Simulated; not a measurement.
# Y4Au4Mg2, a composed functional: a self-consistent calculation at fixed positions

Program: an electronic-structure code (development build), plane waves with its own PAW datasets. The cell is a known structure type with other elements put in, then strained and with its atoms displaced. It was generated, and needn't be a real material.

## Input

Lengths are in Å, energies in eV and positions fractional. Keys for the starting density, mixing and convergence are left out.

```yaml
crystal:
  lattice:
    - [7.863774, -0.007363, -0.008504]
    - [-0.007363, 7.812775, 0.063731]
    - [-0.004171, 0.031261, 3.883457]
  atoms:
    - { symbol: "Y", position: [0.16389, 0.673966, 0.511689] }
    - { symbol: "Y", position: [0.349827, 0.176867, 0.467221] }
    - { symbol: "Y", position: [0.839789, 0.348461, 0.53319] }
    - { symbol: "Y", position: [0.655133, 0.85802, 0.496392] }
    - { symbol: Au, position: [0.389044, 0.864242, 0.959462] }
    - { symbol: Au, position: [0.126419, 0.3712, 0.990717] }
    - { symbol: Au, position: [0.665185, 0.099244, 0.96415] }
    - { symbol: Au, position: [0.849914, 0.658615, 0.995894] }
    - { symbol: Mg, position: [0.98893, 0.981976, 0.049834] }
    - { symbol: Mg, position: [0.529314, 0.505986, 0.999617] }
kpoints:
  mp_grid: { grid: [1, 1, 3], shift: [0, 0, 0] }
magnetization:
  spin_polarized: false
scf:
  occupations: { method: fermi_dirac, width: 0.1076 }
hamiltonian:
  pseudopotentials: { kind: paw }
  xc:
    exchange: pbe
    correlation: pbe
    exx: { coeff: 0.485, omega: 0.288 }
basis:
  ecutwfc: 420
```

## Result

The hybrid ran on the mesh above. Its free energy and density were then corrected to a 3×3×5 mesh, by adding the change that a PBE run showed between the two meshes.

- Free energy: -71889.5024 eV per cell, -7188.9502 eV per atom (its zero depends on the PAW datasets)
- Valence electrons: 140
- k-points at the start of the run: 2
- Spin: not polarised

Electrons near each atom are the smooth valence density's integral over a sphere (radii in Å: Y 1.40, Au 1.40, Mg 1.40). The spheres may overlap, only waves up to 11 Å⁻¹ are summed, and the values aren't ionic charges.

| Atom | Electrons |
|---|---|
| Y 1 | 8.71 |
| Y 2 | 8.68 |
| Y 3 | 8.75 |
| Y 4 | 8.97 |
| Au 5 | 18.05 |
| Au 6 | 17.98 |
| Au 7 | 18.12 |
| Au 8 | 18.03 |
| Mg 9 | 8.93 |
| Mg 10 | 8.88 |

Long-wave Fourier components of the smooth valence density, as its integral over the cell times exp(-iG·r), in electrons:

| h k l | d, Å | Re | Im |
|---|---|---|---|
| 1 0 0 | 7.864 | -0.57 | 8.02 |
| 0 1 0 | 7.812 | 4.42 | 6.04 |
| 1 -1 0 | 5.547 | -17.8 | 8.29 |
| 1 1 0 | 5.537 | -23.6 | 1.69 |
| 2 0 0 | 3.932 | -4.65 | -0.68 |
| 0 2 0 | 3.906 | 0.03 | 5.20 |
| 0 0 1 | 3.883 | 45.1 | 5.96 |
| 2 -1 0 | 3.515 | 17.8 | 0.67 |
| 2 1 0 | 3.510 | -18.4 | 6.35 |
| 1 -2 0 | 3.501 | -25.1 | 5.24 |
| 0 1 1 | 3.500 | 1.33 | 4.83 |
| 1 2 0 | 3.496 | 16.1 | 6.67 |
| 1 0 -1 | 3.485 | 2.56 | 9.98 |
| 1 0 1 | 3.479 | -0.44 | 1.98 |

This state isn't known to be the ground state.
